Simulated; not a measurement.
# V2H, PBE0: a self-consistent calculation at fixed positions

Program: an electronic-structure code (development build), plane waves with its own PAW datasets. The cell matches entry 2300580 of the Crystallography Open Database, at 1.014 times its volume per atom.

## Input

Lengths are in Å, energies in eV and positions fractional. Keys for the starting density, mixing and convergence are left out.

```yaml
crystal:
  lattice:
    - [2.240476, 1.507047, 0.0]
    - [2.240476, -1.507047, 0.0]
    - [0.429478, 0.0, -4.460326]
  atoms:
    - { symbol: V, position: [0.0, 0.0, 0.0], spin: -2.0 }
    - { symbol: V, position: [0.5, 0.5, 0.5], spin: 2.0 }
    - { symbol: H, position: [0.75, 0.75, 0.75] }
kpoints:
  mp_grid: { grid: [7, 7, 4], shift: [0, 0, 0] }
magnetization:
  spin_polarized: true
scf:
  occupations: { method: gaussian, width: 0.0565 }
hamiltonian:
  pseudopotentials: { kind: paw }
  xc: pbe0
basis:
  ecutwfc: 420
```

## Result

- Free energy: -5838.4469 eV per cell, -1946.1490 eV per atom (its zero depends on the PAW datasets)
- Energy extrapolated to zero smearing: -5838.4468 eV per cell
- Valence electrons: 27
- k-points at the start of the run: 60
- Spin: collinear
- Total spin moment of the cell: about -0.6 μB

Electrons near each atom are the smooth valence density's integral over a sphere (radii in Å: V 1.40, H 0.66). The spheres may overlap, only waves up to 11 Å⁻¹ are summed, and the values aren't ionic charges. The spin moments are the program's own, from other spheres that don't overlap.

| Atom | Electrons | Spin moment, μB |
|---|---|---|
| V 1 | 12.43 | -0.87 |
| V 2 | 12.45 | 0.57 |
| H 3 | 0.79 | 0.00 |

Long-wave Fourier components of the smooth valence density, as its integral over the cell times exp(-iG·r), in electrons:

| h k l | d, Å | Re | Im |
|---|---|---|---|
| 0 0 1 | 4.460 | -0.02 | 0.76 |
| 1 0 0 | 2.497 | 0.00 | 0.56 |
| 0 1 0 | 2.497 | 0.00 | 0.56 |
| 0 1 1 | 2.231 | 12.2 | 0.00 |
| 1 0 1 | 2.231 | 12.2 | 0.00 |
| 0 0 2 | 2.230 | 12.1 | 0.00 |
| 1 1 0 | 2.230 | 12.3 | -0.01 |
| 0 1 -1 | 2.131 | 12.6 | 0.01 |
| 1 0 -1 | 2.131 | 12.6 | 0.01 |
| 1 1 1 | 2.076 | 0.03 | -0.38 |
| 1 1 -1 | 1.922 | 0.04 | 0.38 |
| 0 1 2 | 1.710 | 0.01 | -0.32 |
| 1 0 2 | 1.710 | 0.01 | -0.32 |
| 1 1 2 | 1.658 | 9.03 | 0.00 |

This state isn't known to be the ground state.
